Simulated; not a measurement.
# I2Pt2O8, PBE: a self-consistent calculation at fixed positions

Program: an electronic-structure code (development build), plane waves with its own PAW datasets. The cell is a known structure type with other elements put in, then strained and with its atoms displaced. It was generated, and needn't be a real material.

## Input

Lengths are in Å, energies in eV and positions fractional. Keys for the starting density, mixing and convergence are left out.

```yaml
crystal:
  lattice:
    - [5.528771, 0.001096, 0.004765]
    - [0.001319, 6.649194, -0.00153]
    - [-0.003093, -0.001331, 5.766432]
  atoms:
    - { symbol: I, position: [2.4e-05, 0.190841, 0.253347] }
    - { symbol: I, position: [0.005377, 0.817777, 0.744223] }
    - { symbol: Pt, position: [0.500763, 0.323601, 0.750518] }
    - { symbol: Pt, position: [0.490751, 0.677823, 0.249013] }
    - { symbol: O, position: [0.214912, 0.102496, 0.579838] }
    - { symbol: O, position: [0.790384, 0.10153, 0.91843] }
    - { symbol: O, position: [0.780086, 0.898919, 0.416685] }
    - { symbol: O, position: [0.216944, 0.90715, 0.093371] }
    - { symbol: O, position: [0.263958, 0.391021, 0.092838] }
    - { symbol: O, position: [0.734242, 0.39344, 0.410669] }
    - { symbol: O, position: [0.741471, 0.601229, 0.902219] }
    - { symbol: O, position: [0.257185, 0.607126, 0.594758] }
kpoints:
  mp_grid: { grid: [3, 3, 3], shift: [0.0, 0.5, 0.0] }
magnetization:
  spin_polarized: false
scf:
  occupations: { method: fermi_dirac }
  lower_state_search: "off"
hamiltonian:
  pseudopotentials: { kind: paw }
  xc: pbe
basis:
  ecutwfc: 420
```

## Result

- Free energy: -44586.2025 eV per cell, -3715.5169 eV per atom (its zero depends on the PAW datasets)
- Energy extrapolated to zero smearing: -44586.0897 eV per cell
- Valence electrons: 118
- k-points at the start of the run: 14
- Spin: not polarised

Electrons near each atom are the smooth valence density's integral over a sphere (radii in Å: I 1.40, Pt 1.40, O 0.95). The spheres may overlap, only waves up to 11 Å⁻¹ are summed, and the values aren't ionic charges.

| Atom | Electrons |
|---|---|
| I 1 | 14.65 |
| I 2 | 14.64 |
| Pt 3 | 16.27 |
| Pt 4 | 16.26 |
| O 5 | 5.40 |
| O 6 | 5.38 |
| O 7 | 5.38 |
| O 8 | 5.38 |
| O 9 | 5.39 |
| O 10 | 5.39 |
| O 11 | 5.36 |
| O 12 | 5.40 |

Long-wave Fourier components of the smooth valence density, as its integral over the cell times exp(-iG·r), in electrons:

| h k l | d, Å | Re | Im |
|---|---|---|---|
| 0 1 0 | 6.649 | -2.07 | -0.74 |
| 0 0 1 | 5.766 | -0.99 | -0.16 |
| 1 0 0 | 5.529 | 0.68 | -1.29 |
| 0 1 -1 | 4.357 | -0.98 | -0.30 |
| 0 1 1 | 4.355 | 0.34 | -0.80 |
| 1 1 0 | 4.252 | 27.2 | -0.46 |
| 1 -1 0 | 4.250 | 25.3 | 0.12 |
| 1 0 1 | 3.991 | -1.49 | 0.33 |
| 1 0 -1 | 3.990 | 0.29 | -0.28 |
| 1 1 -1 | 3.422 | 38.6 | -0.68 |
| 1 -1 1 | 3.422 | 40.1 | 0.98 |
| 1 1 1 | 3.422 | -39.5 | 0.10 |
| 1 -1 -1 | 3.421 | -39.4 | -0.38 |
| 0 2 0 | 3.325 | -18.7 | 0.83 |

This state isn't known to be the ground state.
